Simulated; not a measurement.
# Li2Al4O8, r2SCAN: a self-consistent calculation at fixed positions

Program: an electronic-structure code (development build), plane waves with its own PAW datasets. The cell is a known structure type with other elements put in, then strained and with its atoms displaced. It was generated, and needn't be a real material.

## Input

Lengths are in Å, energies in eV and positions fractional. Keys for the starting density, mixing and convergence are left out.

```yaml
crystal:
  lattice:
    - [-0.031363, 4.250273, 4.153153]
    - [4.226133, 0.007741, 4.114048]
    - [4.214137, 4.199172, 0.019737]
  atoms:
    - { symbol: Li, position: [0.015367, 0.994739, 0.000633] }
    - { symbol: Li, position: [0.255364, 0.258798, 0.222023] }
    - { symbol: Al, position: [0.629733, 0.628217, 0.629597] }
    - { symbol: Al, position: [0.124995, 0.648134, 0.603643] }
    - { symbol: Al, position: [0.634859, 0.642968, 0.11707] }
    - { symbol: Al, position: [0.596065, 0.134922, 0.625845] }
    - { symbol: O, position: [0.379909, 0.420292, 0.368836] }
    - { symbol: O, position: [0.413588, 0.86516, 0.854751] }
    - { symbol: O, position: [0.403607, 0.384991, 0.816637] }
    - { symbol: O, position: [0.852472, 0.420183, 0.866058] }
    - { symbol: O, position: [0.812523, 0.404748, 0.408754] }
    - { symbol: O, position: [0.852574, 0.842801, 0.88831] }
    - { symbol: O, position: [0.409212, 0.81502, 0.401474] }
    - { symbol: O, position: [0.838983, 0.868863, 0.430259] }
kpoints:
  mp_grid: { grid: [4, 4, 4], shift: [0.5, 0.5, 0.0] }
magnetization:
  spin_polarized: false
scf:
  occupations: { method: fermi_dirac }
  lower_state_search: "off"
hamiltonian:
  pseudopotentials: { kind: paw }
  xc: r2scan
basis:
  ecutwfc: 500
```

## Result

- Free energy: -7135.5290 eV per cell, -509.6806 eV per atom (its zero depends on the PAW datasets)
- Energy extrapolated to zero smearing: -7135.3691 eV per cell
- Valence electrons: 66
- k-points at the start of the run: 32
- Spin: not polarised

Electrons near each atom are the smooth valence density's integral over a sphere (radii in Å: Li 1.40, Al 1.40, O 0.95). The spheres may overlap, only waves up to 11 Å⁻¹ are summed, and the values aren't ionic charges.

| Atom | Electrons |
|---|---|
| Li 1 | 3.20 |
| Li 2 | 3.02 |
| Al 3 | 3.70 |
| Al 4 | 2.95 |
| Al 5 | 3.62 |
| Al 6 | 3.19 |
| O 7 | 5.73 |
| O 8 | 5.78 |
| O 9 | 5.75 |
| O 10 | 5.71 |
| O 11 | 5.72 |
| O 12 | 5.76 |
| O 13 | 5.78 |
| O 14 | 5.79 |

Long-wave Fourier components of the smooth valence density, as its integral over the cell times exp(-iG·r), in electrons:

| h k l | d, Å | Re | Im |
|---|---|---|---|
| 1 0 0 | 4.888 | -6.12 | 5.23 |
| 1 1 1 | 4.840 | -3.09 | -3.23 |
| 0 1 0 | 4.827 | -5.26 | 5.75 |
| 0 0 1 | 4.809 | -3.59 | 4.12 |
| 0 1 1 | 4.236 | 1.73 | -0.13 |
| 1 0 1 | 4.220 | 1.30 | -0.75 |
| 1 1 0 | 4.123 | -0.25 | -0.55 |
| 1 -1 0 | 3.005 | 5.67 | 0.39 |
| 1 1 2 | 2.974 | 4.57 | -0.99 |
| 2 1 1 | 2.970 | 4.64 | -1.23 |
| 1 0 -1 | 2.961 | 6.00 | -0.54 |
| 1 2 1 | 2.948 | 5.41 | -0.52 |
| 0 1 -1 | 2.929 | 4.87 | -1.38 |
| 1 -1 -1 | 2.561 | -0.71 | -0.14 |

This state isn't known to be the ground state.
